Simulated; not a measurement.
# O2Rb2Co2, r2SCAN +U: a self-consistent calculation at fixed positions

Program: an electronic-structure code (development build), plane waves with its own PAW datasets. The cell is a known structure type with other elements put in, at an estimated volume. It was generated, and needn't be a real material.

## Input

Lengths are in Å, energies in eV and positions fractional. Keys for the starting density, mixing and convergence are left out.

```yaml
crystal:
  lattice:
    - [-4.94516674, 0.0, 0.0]
    - [0.0, 0.0, 5.73565503]
    - [0.0, 4.9772535, 2.86782701]
  atoms:
    - { symbol: O, position: [0.75, 0.1337, 0.7342] }
    - { symbol: O, position: [0.25, 0.8679, 0.2658] }
    - { symbol: Rb, position: [0.75, 0.6725, 0.655] }
    - { symbol: Rb, position: [0.25, 0.3275, 0.345] }
    - { symbol: Co, position: [0.0, 0.0062, 0.0] }
    - { symbol: Co, position: [0.5, 0.0062, 0.0] }
kpoints:
  mp_grid: { grid: [4, 4, 4], shift: [0.5, 0.0, 0.0] }
magnetization:
  spin_polarized: false
scf:
  occupations: { method: fermi_dirac }
  lower_state_search: "off"
hamiltonian:
  pseudopotentials: { kind: paw }
  xc: r2scan
  hubbard:
    projectors: all-electron-ortho-atomic
    sites: [{ species: Co, l: d, u_eff: 1.97 }]
basis:
  ecutwfc: 500
```

## Result

- Free energy: -17952.2778 eV per cell, -2992.0463 eV per atom (its zero depends on the PAW datasets)
- Energy extrapolated to zero smearing: -17952.1903 eV per cell
- Valence electrons: 64
- k-points at the start of the run: 14
- Spin: not polarised

Electrons near each atom are the smooth valence density's integral over a sphere (radii in Å: O 0.95, Rb 1.40, Co 1.39). The spheres may overlap, only waves up to 11 Å⁻¹ are summed, and the values aren't ionic charges.

| Atom | Electrons |
|---|---|
| O 1 | 5.68 |
| O 2 | 5.68 |
| Rb 3 | 7.46 |
| Rb 4 | 7.46 |
| Co 5 | 17.23 |
| Co 6 | 17.23 |

Eigenvalues of the Hubbard occupation matrices (for one spin):

- Co 5 3d: 0.45 0.61 0.89 0.96 0.99
- Co 6 3d: 0.45 0.61 0.89 0.96 0.99

Long-wave Fourier components of the smooth valence density, as its integral over the cell times exp(-iG·r), in electrons:

| h k l | d, Å | Re | Im |
|---|---|---|---|
| 0 0 1 | 4.977 | 21.7 | 0.00 |
| 0 1 0 | 4.970 | 31.5 | -1.22 |
| 0 1 1 | 4.970 | 31.5 | -1.22 |
| 1 0 1 | 3.508 | -17.8 | 0.00 |
| 1 0 -1 | 3.508 | 17.8 | 0.00 |
| 1 1 0 | 3.505 | -1.60 | -0.03 |
| 1 1 1 | 3.505 | 1.60 | 0.03 |
| 1 -1 0 | 3.505 | 1.60 | -0.03 |
| 1 -1 -1 | 3.505 | -1.60 | 0.03 |
| 0 1 2 | 2.872 | 25.3 | -0.93 |
| 0 1 -1 | 2.872 | 25.3 | -0.93 |
| 0 2 1 | 2.868 | 40.9 | -1.99 |
| 0 0 2 | 2.489 | 12.7 | 0.00 |
| 0 2 0 | 2.485 | 18.0 | -1.75 |

This state isn't known to be the ground state.
